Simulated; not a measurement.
# ErN4Bi2Cl, a composed functional: a self-consistent calculation at fixed positions

Program: an electronic-structure code (development build), plane waves with its own PAW datasets. The cell is a known structure type with other elements put in, at an estimated volume. It was generated, and needn't be a real material.

## Input

Lengths are in Å, energies in eV and positions fractional. Keys for the starting density, mixing and convergence are left out.

```yaml
crystal:
  lattice:
    - [3.853157, 0.0, 0.0]
    - [0.0, 3.853157, 0.0]
    - [0.0, 0.0, 8.9044]
  atoms:
    - { symbol: Er, position: [0.0, 0.0, 0.0] }
    - { symbol: "N", position: [0.5, 0.0, 0.848] }
    - { symbol: "N", position: [0.0, 0.5, 0.848] }
    - { symbol: "N", position: [0.5, 0.0, 0.152] }
    - { symbol: "N", position: [0.0, 0.5, 0.152] }
    - { symbol: Bi, position: [0.5, 0.5, 0.7196] }
    - { symbol: Bi, position: [0.5, 0.5, 0.2804] }
    - { symbol: Cl, position: [0.0, 0.0, 0.5] }
kpoints:
  mp_grid: { grid: [5, 5, 2], shift: [0.0, 0.0, 0.0] }
magnetization:
  spin_polarized: false
scf:
  occupations: { method: fermi_dirac }
  lower_state_search: "off"
hamiltonian:
  pseudopotentials: { kind: paw }
  xc: { exchange: { b88: 0.19, rpbe: 0.81 }, correlation: lda }
basis:
  ecutwfc: 420
```

## Result

- Free energy: -39878.5402 eV per cell, -4984.8175 eV per atom (its zero depends on the PAW datasets)
- Energy extrapolated to zero smearing: -39878.3738 eV per cell
- Valence electrons: 79
- k-points at the start of the run: 12
- Spin: not polarised

Electrons near each atom are the smooth valence density's integral over a sphere (radii in Å: Er 1.40, N 1.02, Bi 1.40, Cl 1.28). The spheres may overlap, only waves up to 11 Å⁻¹ are summed, and the values aren't ionic charges.

| Atom | Electrons |
|---|---|
| Er 1 | 20.22 |
| N 2 | 4.78 |
| N 3 | 4.78 |
| N 4 | 4.78 |
| N 5 | 4.78 |
| Bi 6 | 12.87 |
| Bi 7 | 12.87 |
| Cl 8 | 6.26 |

Long-wave Fourier components of the smooth valence density, as its integral over the cell times exp(-iG·r), in electrons:

| h k l | d, Å | Re | Im |
|---|---|---|---|
| 0 0 1 | 8.904 | 20.1 | 0.00 |
| 0 0 2 | 4.452 | -2.67 | 0.00 |
| 0 1 0 | 3.853 | 1.90 | 0.00 |
| 1 0 0 | 3.853 | 1.90 | 0.00 |
| 0 1 1 | 3.536 | 15.2 | 0.00 |
| 0 1 -1 | 3.536 | 15.2 | 0.00 |
| 1 0 1 | 3.536 | 15.2 | 0.00 |
| 1 0 -1 | 3.536 | 15.2 | 0.00 |
| 0 0 3 | 2.968 | 6.23 | 0.00 |
| 0 1 2 | 2.913 | 31.8 | 0.00 |
| 0 1 -2 | 2.913 | 31.8 | 0.00 |
| 1 0 2 | 2.913 | 31.8 | 0.00 |
| 1 0 -2 | 2.913 | 31.8 | 0.00 |
| 1 1 0 | 2.725 | 18.1 | 0.00 |

This state isn't known to be the ground state.
